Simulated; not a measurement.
# LuBi2As4Br, a composed functional: a self-consistent calculation at fixed positions

Program: an electronic-structure code (development build), plane waves with its own PAW datasets. The cell is a known structure type with other elements put in, at an estimated volume. It was generated, and needn't be a real material.

## Input

Lengths are in Å, energies in eV and positions fractional. Keys for the starting density, mixing and convergence are left out.

```yaml
crystal:
  lattice:
    - [4.248233, 0.0, 0.0]
    - [0.0, 4.248233, 0.0]
    - [0.0, 0.0, 10.087451]
  atoms:
    - { symbol: Lu, position: [0.0, 0.0, 0.0] }
    - { symbol: Bi, position: [0.5, 0.5, 0.7293] }
    - { symbol: Bi, position: [0.5, 0.5, 0.2707] }
    - { symbol: As, position: [0.5, 0.0, 0.854] }
    - { symbol: As, position: [0.0, 0.5, 0.854] }
    - { symbol: As, position: [0.5, 0.0, 0.146] }
    - { symbol: As, position: [0.0, 0.5, 0.146] }
    - { symbol: Br, position: [0.0, 0.0, 0.5] }
kpoints:
  mp_grid: { grid: [3, 3, 1], shift: [0, 0, 0] }
magnetization:
  spin_polarized: false
scf:
  occupations: { method: methfessel_paxton, width: 0.1372 }
hamiltonian:
  pseudopotentials: { kind: paw }
  xc: { exchange: pbe, correlation: pbe, exx: { coeff: 0.213 } }
basis:
  ecutwfc: 420
```

## Result

The hybrid ran on the mesh above. Its free energy and density were then corrected to a 4×4×2 mesh, by adding the change that a PBE run showed between the two meshes.

- Free energy: -61731.2091 eV per cell, -7716.4011 eV per atom (its zero depends on the PAW datasets)
- Valence electrons: 122
- k-points at the start of the run: 3
- Spin: not polarised

Electrons near each atom are the smooth valence density's integral over a sphere (radii in Å: Lu 1.40, Bi 1.40, As 1.40, Br 1.40). The spheres may overlap, only waves up to 11 Å⁻¹ are summed, and the values aren't ionic charges.

| Atom | Electrons |
|---|---|
| Lu 1 | 23.66 |
| Bi 2 | 13.17 |
| Bi 3 | 13.17 |
| As 4 | 14.59 |
| As 5 | 14.59 |
| As 6 | 14.59 |
| As 7 | 14.59 |
| Br 8 | 6.01 |

Long-wave Fourier components of the smooth valence density, as its integral over the cell times exp(-iG·r), in electrons:

| h k l | d, Å | Re | Im |
|---|---|---|---|
| 0 0 1 | 10.088 | 48.7 | 0.00 |
| 0 0 2 | 5.044 | -8.81 | 0.00 |
| 0 1 0 | 4.248 | 4.08 | 0.00 |
| 1 0 0 | 4.248 | 4.08 | 0.00 |
| 0 1 1 | 3.915 | 18.1 | 0.00 |
| 0 1 -1 | 3.915 | 18.1 | 0.00 |
| 1 0 1 | 3.915 | 18.1 | 0.00 |
| 1 0 -1 | 3.915 | 18.1 | 0.00 |
| 0 0 3 | 3.362 | -18.6 | 0.00 |
| 0 1 2 | 3.249 | 37.9 | 0.00 |
| 0 1 -2 | 3.249 | 37.9 | 0.00 |
| 1 0 2 | 3.249 | 37.9 | 0.00 |
| 1 0 -2 | 3.249 | 37.9 | 0.00 |
| 1 1 0 | 3.004 | -4.53 | 0.00 |

This state isn't known to be the ground state.
